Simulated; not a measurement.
# Cu2Al2O4, PBE +U: a self-consistent calculation at fixed positions

Program: an electronic-structure code (development build), plane waves with its own PAW datasets. The cell matches entry 9008313 of the Crystallography Open Database, at 1.034 times its volume per atom.

## Input

Lengths are in Å, energies in eV and positions fractional. Keys for the starting density, mixing and convergence are left out.

```yaml
crystal:
  lattice:
    - [2.89044879, 0.0, 0.0]
    - [-1.4452244, 2.50320147, 0.0]
    - [0.0, 0.0, 11.42121702]
  atoms:
    - { symbol: Cu, position: [0.33333, 0.66667, 0.25] }
    - { symbol: Cu, position: [0.66666, 0.33333, 0.75] }
    - { symbol: Al, position: [0.0, 0.0, 0.0] }
    - { symbol: Al, position: [0.0, 0.0, 0.5] }
    - { symbol: O, position: [0.33333, 0.66667, 0.0859] }
    - { symbol: O, position: [0.66666, 0.33333, 0.5859] }
    - { symbol: O, position: [0.33333, 0.66667, 0.4141] }
    - { symbol: O, position: [0.66667, 0.33334, 0.9141] }
kpoints:
  mp_grid: { grid: [7, 7, 2], shift: [0.0, 0.0, 0.5] }
magnetization:
  spin_polarized: false
scf:
  occupations: { method: methfessel_paxton, width: 0.0104 }
hamiltonian:
  pseudopotentials: { kind: paw }
  xc: pbe
  hubbard:
    projectors: all-electron-ortho-atomic
    sites: [{ species: Cu, l: d, u_eff: 6.5 }]
basis:
  ecutwfc: 420
```

## Result

- Free energy: -16600.0354 eV per cell, -2075.0044 eV per atom (its zero depends on the PAW datasets)
- Energy extrapolated to zero smearing: -16600.0354 eV per cell
- Valence electrons: 68
- k-points at the start of the run: 8
- Spin: not polarised

Electrons near each atom are the smooth valence density's integral over a sphere (radii in Å: Cu 1.40, Al 1.40, O 0.95). The spheres may overlap, only waves up to 11 Å⁻¹ are summed, and the values aren't ionic charges.

| Atom | Electrons |
|---|---|
| Cu 1 | 18.91 |
| Cu 2 | 18.91 |
| Al 3 | 3.63 |
| Al 4 | 3.63 |
| O 5 | 5.84 |
| O 6 | 5.84 |
| O 7 | 5.84 |
| O 8 | 5.84 |

Eigenvalues of the Hubbard occupation matrices (for one spin):

- Cu 1 3d: 0.91 1.00 1.00 1.00 1.00
- Cu 2 3d: 0.91 1.00 1.00 1.00 1.00

Long-wave Fourier components of the smooth valence density, as its integral over the cell times exp(-iG·r), in electrons:

| h k l | d, Å | Re | Im |
|---|---|---|---|
| 0 0 2 | 5.711 | -20.7 | 0.00 |
| 0 0 4 | 2.855 | 19.7 | 0.00 |
| 0 1 0 | 2.503 | -20.9 | 0.00 |
| 1 0 0 | 2.503 | -20.9 | 0.00 |
| 1 -1 0 | 2.503 | -20.9 | 0.00 |
| 0 1 1 | 2.445 | 29.5 | 0.00 |
| 0 1 -1 | 2.445 | -29.5 | 0.00 |
| 1 0 1 | 2.445 | -29.5 | 0.00 |
| 1 0 -1 | 2.445 | 29.5 | 0.00 |
| 1 -1 1 | 2.445 | 29.5 | 0.00 |
| 1 -1 -1 | 2.445 | -29.5 | 0.00 |
| 1 0 2 | 2.293 | 9.26 | 0.00 |
| 1 0 -2 | 2.293 | 9.26 | 0.00 |
| 0 1 2 | 2.293 | 9.26 | 0.00 |

This state isn't known to be the ground state.
